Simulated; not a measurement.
# Ge4Ce2Ag4, PBE: a self-consistent calculation at fixed positions

Program: an electronic-structure code (development build), plane waves with its own PAW datasets. The cell matches entry 1509772 of the Crystallography Open Database, at 0.975 times its volume per atom.

## Input

Lengths are in Å, energies in eV and positions fractional. Keys for the starting density, mixing and convergence are left out.

```yaml
crystal:
  lattice:
    - [-2.13195971, 2.13195971, 5.44393433]
    - [4.26391942, -4.26391942, 10.88786866]
    - [2.13195971, 2.13195971, -5.44393433]
  atoms:
    - { symbol: Ge, position: [0.38, 0.19, 0.0] }
    - { symbol: Ge, position: [0.38, 0.69, 0.0] }
    - { symbol: Ge, position: [0.62, 0.31, 0.0] }
    - { symbol: Ge, position: [0.62, 0.81, 0.0] }
    - { symbol: Ce, position: [0.0, 0.0, 0.0], spin: 1.0 }
    - { symbol: Ce, position: [0.0, 0.5, 0.0], spin: -1.0 }
    - { symbol: Ag, position: [0.75, 0.125, 0.5] }
    - { symbol: Ag, position: [0.75, 0.625, 0.5] }
    - { symbol: Ag, position: [0.25, 0.375, 0.5] }
    - { symbol: Ag, position: [0.25, 0.875, 0.5] }
kpoints:
  mp_grid: { grid: [5, 3, 6], shift: [0.5, 0.5, 0.0] }
magnetization:
  spin_polarized: true
scf:
  occupations: { method: fermi_dirac }
  lower_state_search: "off"
hamiltonian:
  pseudopotentials: { kind: paw }
  xc: pbe
basis:
  ecutwfc: 420
```

## Result

- Free energy: -60696.9438 eV per cell, -6069.6944 eV per atom (its zero depends on the PAW datasets)
- Energy extrapolated to zero smearing: -60696.7292 eV per cell
- Valence electrons: 156
- k-points at the start of the run: 46
- Spin: collinear
- Total spin moment of the cell: about 0.0 μB

Electrons near each atom are the smooth valence density's integral over a sphere (radii in Å: Ge 1.40, Ce 1.40, Ag 1.40). The spheres may overlap, only waves up to 11 Å⁻¹ are summed, and the values aren't ionic charges. The spin moments are the program's own, from other spheres that don't overlap.

| Atom | Electrons | Spin moment, μB |
|---|---|---|
| Ge 1 | 13.15 | 0.00 |
| Ge 2 | 13.15 | 0.00 |
| Ge 3 | 13.15 | 0.00 |
| Ge 4 | 13.15 | 0.00 |
| Ce 5 | 9.31 | 0.84 |
| Ce 6 | 9.31 | -0.84 |
| Ag 7 | 18.32 | 0.00 |
| Ag 8 | 18.32 | 0.00 |
| Ag 9 | 18.32 | 0.00 |
| Ag 10 | 18.32 | 0.00 |

Long-wave Fourier components of the smooth valence density, as its integral over the cell times exp(-iG·r), in electrons:

| h k l | d, Å | Re | Im |
|---|---|---|---|
| 1 2 -1 | 5.444 | -45.8 | 0.00 |
| 0 2 0 | 3.970 | -19.1 | 0.00 |
| 1 0 0 | 3.970 | -19.1 | 0.00 |
| 0 2 -1 | 3.970 | -19.1 | 0.00 |
| 1 0 -1 | 3.970 | -19.1 | 0.00 |
| 1 -2 0 | 3.015 | -2.87 | 0.00 |
| 0 0 1 | 3.015 | -2.87 | 0.00 |
| 1 4 -1 | 2.764 | 31.3 | 0.00 |
| 2 2 -1 | 2.764 | 31.3 | 0.00 |
| 1 4 -2 | 2.764 | 31.3 | 0.00 |
| 2 2 -2 | 2.764 | 31.3 | 0.00 |
| 2 4 -2 | 2.722 | 17.9 | 0.00 |
| 0 4 -1 | 2.638 | 54.8 | 0.00 |
| 1 2 0 | 2.638 | 54.8 | 0.00 |

This state isn't known to be the ground state. An open f shell has many self-consistent states, and a run often ends in a higher one.
